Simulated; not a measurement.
# ZnNiCu2, a composed functional: a self-consistent calculation at fixed positions

Program: an electronic-structure code (development build), plane waves with its own PAW datasets. The cell is strained, with displaced atoms. It was generated, and needn't be a real material.

## Input

Lengths are in Å, energies in eV and positions fractional. Keys for the starting density, mixing and convergence are left out.

```yaml
crystal:
  lattice:
    - [3.639578, 0.000354, 0.000575]
    - [0.000354, 3.640212, -0.000656]
    - [0.000575, -0.000656, 3.638191]
  atoms:
    - { symbol: Zn, position: [0.479187, 0.49878, 0.999521] }
    - { symbol: Ni, position: [0.008173, 0.017286, 0.997048], spin: 2.0 }
    - { symbol: Cu, position: [0.994215, 0.483605, 0.477022], spin: -1.0 }
    - { symbol: Cu, position: [0.492526, 0.018845, 0.512975], spin: 1.0 }
kpoints:
  mp_grid: { grid: [5, 5, 5], shift: [0, 0, 0] }
magnetization:
  spin_polarized: true
scf:
  occupations: { method: fermi_dirac }
hamiltonian:
  pseudopotentials: { kind: paw }
  xc: { exchange: pbe, correlation: pbe, exx: { coeff: 0.389 } }
basis:
  ecutwfc: 420
```

## Result

- Free energy: -22404.4636 eV per cell, -5601.1159 eV per atom (its zero depends on the PAW datasets)
- Energy extrapolated to zero smearing: -22404.4619 eV per cell
- Valence electrons: 68
- k-points at the start of the run: 63
- Spin: collinear
- Total spin moment of the cell: about 1.0 μB

Electrons near each atom are the smooth valence density's integral over a sphere (radii in Å: Zn 1.40, Ni 1.38, Cu 1.40). The spheres may overlap, only waves up to 11 Å⁻¹ are summed, and the values aren't ionic charges. The spin moments are the program's own, from other spheres that don't overlap.

| Atom | Electrons | Spin moment, μB |
|---|---|---|
| Zn 1 | 11.63 | 0.00 |
| Ni 2 | 17.71 | 1.01 |
| Cu 3 | 18.86 | 0.00 |
| Cu 4 | 18.87 | 0.00 |

Long-wave Fourier components of the smooth valence density, as the integral over the cell of the density times exp(-iG·r), in electrons:

| h k l | d, Å | Re | Im |
|---|---|---|---|
| 0 1 0 | 3.640 | 5.34 | -5.19 |
| 1 0 0 | 3.640 | 5.52 | -2.15 |
| 0 0 1 | 3.638 | -7.29 | -0.69 |
| 1 1 0 | 2.574 | -6.96 | -1.85 |
| 0 1 -1 | 2.574 | 4.74 | -1.70 |
| 1 -1 0 | 2.574 | -6.75 | 0.34 |
| 1 0 1 | 2.574 | 5.12 | -4.36 |
| 0 1 1 | 2.573 | 4.65 | 4.81 |
| 1 0 -1 | 2.573 | 4.84 | 1.34 |
| 1 -1 1 | 2.102 | 41.2 | 3.58 |
| 1 1 -1 | 2.101 | 41.1 | -0.98 |
| 1 1 1 | 2.101 | 40.5 | 0.91 |
| 1 -1 -1 | 2.101 | 40.7 | 1.64 |
| 0 2 0 | 1.820 | 35.9 | -2.29 |

This state isn't known to be the ground state.
